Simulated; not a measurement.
# B2Sb2CdBr2, r2SCAN: a self-consistent calculation at fixed positions

Program: an electronic-structure code (development build), plane waves with its own PAW datasets. The cell is a stack of two films. It was generated, and needn't be a real material.

## Input

Lengths are in Å, energies in eV and positions fractional. Keys for the starting density, mixing and convergence are left out.

```yaml
crystal:
  lattice:
    - [6.511024, -0.013072, -0.093339]
    - [-1.128386, 3.607645, 0.007509]
    - [-0.0996, -0.016289, 6.842573]
  atoms:
    - { symbol: B, position: [0.503156, 0.205371, 0.05082] }
    - { symbol: B, position: [0.958071, 0.897221, 0.277348] }
    - { symbol: Sb, position: [0.243843, 0.576628, 0.171438] }
    - { symbol: Sb, position: [0.676288, 0.299252, 0.390771] }
    - { symbol: Cd, position: [0.867202, 0.630559, 0.753412] }
    - { symbol: Br, position: [0.564254, 0.986964, 0.86398] }
    - { symbol: Br, position: [0.129222, 0.251551, 0.613922] }
kpoints:
  mp_grid: { grid: [3, 5, 3], shift: [0.5, 0.0, 0.5] }
magnetization:
  spin_polarized: false
scf:
  occupations: { method: methfessel_paxton, width: 0.2006 }
  lower_state_search: "off"
hamiltonian:
  pseudopotentials: { kind: paw }
  xc: r2scan
basis:
  ecutwfc: 500
```

## Result

- Free energy: -27158.4169 eV per cell, -3879.7738 eV per atom (its zero depends on the PAW datasets)
- Energy extrapolated to zero smearing: -27158.4107 eV per cell
- Valence electrons: 70
- k-points at the start of the run: 23
- Spin: not polarised

Electrons near each atom are the smooth valence density's integral over a sphere (radii in Å: B 1.15, Sb 1.40, Cd 1.40, Br 1.40). The spheres may overlap, only waves up to 11 Å⁻¹ are summed, and the values aren't ionic charges.

| Atom | Electrons |
|---|---|
| B 1 | 3.07 |
| B 2 | 2.17 |
| Sb 3 | 12.94 |
| Sb 4 | 13.00 |
| Cd 5 | 18.70 |
| Br 6 | 6.57 |
| Br 7 | 6.13 |

Long-wave Fourier components of the smooth valence density, as its integral over the cell times exp(-iG·r), in electrons:

| h k l | d, Å | Re | Im |
|---|---|---|---|
| 0 0 1 | 6.840 | -2.21 | 3.05 |
| 1 0 0 | 6.208 | 5.45 | 10.6 |
| 1 0 -1 | 4.665 | 11.2 | -21.2 |
| 1 0 1 | 4.532 | -17.4 | 2.09 |
| 1 -1 0 | 3.627 | -10.6 | -11.1 |
| 0 1 0 | 3.605 | -16.8 | 1.75 |
| 0 0 2 | 3.420 | -18.1 | 1.44 |
| 1 -1 -1 | 3.220 | -14.6 | -1.17 |
| 0 1 -1 | 3.196 | 10.1 | 9.53 |
| 1 -1 1 | 3.188 | 12.3 | 14.4 |
| 0 1 1 | 3.183 | -9.33 | 10.7 |
| 2 0 0 | 3.104 | -11.5 | 1.16 |
| 1 0 -2 | 3.033 | 7.31 | 2.84 |
| 1 0 2 | 2.960 | -30.0 | -11.2 |

This state isn't known to be the ground state.
